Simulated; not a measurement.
# K2Zn2Sb2, a composed functional: a self-consistent calculation at fixed positions

Program: an electronic-structure code (development build), plane waves with its own PAW datasets. The cell is a known structure type with other elements put in, at an estimated volume, with no exact symmetry. It was generated, and needn't be a real material.

## Input

Lengths are in Å, energies in eV and positions fractional. Keys for the starting density, mixing and convergence are left out.

```yaml
crystal:
  lattice:
    - [4.52092216, 0.01418268, 0.03765461]
    - [-2.24817852, 3.74128133, -0.13489787]
    - [0.09110173, -0.32426311, 10.55236147]
  atoms:
    - { symbol: K, position: [0.964656, 0.024525, 0.008931] }
    - { symbol: K, position: [0.999807, 0.072811, 0.496954] }
    - { symbol: Zn, position: [0.31283, 0.628688, 0.760732] }
    - { symbol: Zn, position: [0.71988, 0.391324, 0.227823] }
    - { symbol: Sb, position: [0.269692, 0.694117, 0.24976] }
    - { symbol: Sb, position: [0.7182, 0.35829, 0.746615] }
kpoints:
  mp_grid: { grid: [5, 5, 2], shift: [0.5, 0.5, 0.0] }
magnetization:
  spin_polarized: false
scf:
  occupations: { method: fermi_dirac }
  lower_state_search: "off"
hamiltonian:
  pseudopotentials: { kind: paw }
  xc: { exchange: { rpbe: 0.16, rpw86: 0.84 }, correlation: vwn5 }
basis:
  ecutwfc: 420
```

## Result

- Free energy: -23079.6801 eV per cell, -3846.6134 eV per atom (its zero depends on the PAW datasets)
- Energy extrapolated to zero smearing: -23079.6782 eV per cell
- Valence electrons: 72
- k-points at the start of the run: 26
- Spin: not polarised

Electrons near each atom are the smooth valence density's integral over a sphere (radii in Å: K 1.40, Zn 1.40, Sb 1.40). The spheres may overlap, only waves up to 11 Å⁻¹ are summed, and the values aren't ionic charges.

| Atom | Electrons |
|---|---|
| K 1 | 7.87 |
| K 2 | 7.86 |
| Zn 3 | 11.44 |
| Zn 4 | 11.60 |
| Sb 5 | 13.48 |
| Sb 6 | 13.36 |

Long-wave Fourier components of the smooth valence density, as the integral over the cell of the density times exp(-iG·r), in electrons:

| h k l | d, Å | Re | Im |
|---|---|---|---|
| 0 0 1 | 10.536 | 2.10 | -0.53 |
| 0 0 2 | 5.268 | -31.3 | -2.57 |
| 1 0 0 | 3.882 | 3.16 | 1.78 |
| 1 -1 0 | 3.857 | -13.7 | 1.89 |
| 0 1 0 | 3.743 | -12.8 | -0.97 |
| 1 -1 1 | 3.678 | -4.17 | 2.01 |
| 1 0 -1 | 3.663 | 2.34 | 4.83 |
| 1 0 1 | 3.623 | -3.44 | -1.31 |
| 0 1 -1 | 3.598 | -5.92 | 4.11 |
| 1 -1 -1 | 3.569 | 3.18 | -3.60 |
| 0 0 3 | 3.512 | -5.04 | -1.86 |
| 0 1 1 | 3.460 | 4.11 | -1.06 |
| 1 -1 2 | 3.184 | 28.1 | 7.26 |
| 1 0 -2 | 3.151 | 14.4 | 1.34 |

This state isn't known to be the ground state.
